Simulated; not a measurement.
# K2Se4Nb2, PBE: a self-consistent calculation at fixed positions

Program: an electronic-structure code (development build), plane waves with its own PAW datasets. The cell is disordered. It was generated, and needn't be a real material.

## Input

Lengths are in Å, energies in eV and positions fractional. Keys for the starting density, mixing and convergence are left out.

```yaml
crystal:
  lattice:
    - [6.048792, 1.27411, -0.262119]
    - [1.417098, 6.59239, -0.325176]
    - [0.672516, -1.321838, 5.047416]
  atoms:
    - { symbol: K, position: [0.390397, 0.422555, 0.756181] }
    - { symbol: K, position: [0.914645, 0.414076, 0.42541] }
    - { symbol: Se, position: [0.70247, 0.919742, 0.654527] }
    - { symbol: Se, position: [0.323461, 0.902502, 0.778134] }
    - { symbol: Se, position: [0.896219, 0.173514, 0.829097] }
    - { symbol: Se, position: [0.712395, 0.621948, 0.003944] }
    - { symbol: Nb, position: [0.704258, 0.044123, 0.198142] }
    - { symbol: Nb, position: [0.240418, 0.868818, 0.270123] }
kpoints:
  mp_grid: { grid: [3, 3, 4], shift: [0.0, 0.0, 0.5] }
magnetization:
  spin_polarized: false
scf:
  occupations: { method: fermi_dirac }
  lower_state_search: "off"
hamiltonian:
  pseudopotentials: { kind: paw }
  xc: pbe
basis:
  ecutwfc: 420
```

## Result

- Free energy: -34053.0502 eV per cell, -4256.6313 eV per atom (its zero depends on the PAW datasets)
- Energy extrapolated to zero smearing: -34052.9189 eV per cell
- Valence electrons: 108
- k-points at the start of the run: 18
- Spin: not polarised

Electrons near each atom are the smooth valence density's integral over a sphere (radii in Å: K 1.40, Se 1.40, Nb 1.40). The spheres may overlap, only waves up to 11 Å⁻¹ are summed, and the values aren't ionic charges.

| Atom | Electrons |
|---|---|
| K 1 | 7.98 |
| K 2 | 8.00 |
| Se 3 | 15.18 |
| Se 4 | 15.17 |
| Se 5 | 15.19 |
| Se 6 | 15.11 |
| Nb 7 | 11.17 |
| Nb 8 | 11.11 |

Long-wave Fourier components of the smooth valence density, as its integral over the cell times exp(-iG·r), in electrons:

| h k l | d, Å | Re | Im |
|---|---|---|---|
| 0 1 0 | 5.869 | 25.1 | 10.1 |
| 1 0 0 | 5.575 | -4.21 | 21.9 |
| 1 1 0 | 5.364 | 4.85 | -18.0 |
| 0 0 1 | 5.008 | 11.0 | 20.8 |
| 0 1 -1 | 4.556 | -8.17 | -4.87 |
| 1 0 1 | 4.062 | -3.50 | 2.80 |
| 1 1 -1 | 3.912 | 2.37 | -13.7 |
| 1 0 -1 | 3.461 | -1.81 | 12.1 |
| 1 1 1 | 3.452 | 9.87 | -9.67 |
| 1 -1 0 | 3.378 | -9.30 | 13.0 |
| 0 1 1 | 3.340 | -1.27 | 10.1 |
| 1 -1 1 | 3.239 | -4.21 | 0.98 |
| 1 2 0 | 3.237 | 17.6 | -5.30 |
| 2 1 0 | 3.088 | -3.10 | -25.2 |

This state isn't known to be the ground state.
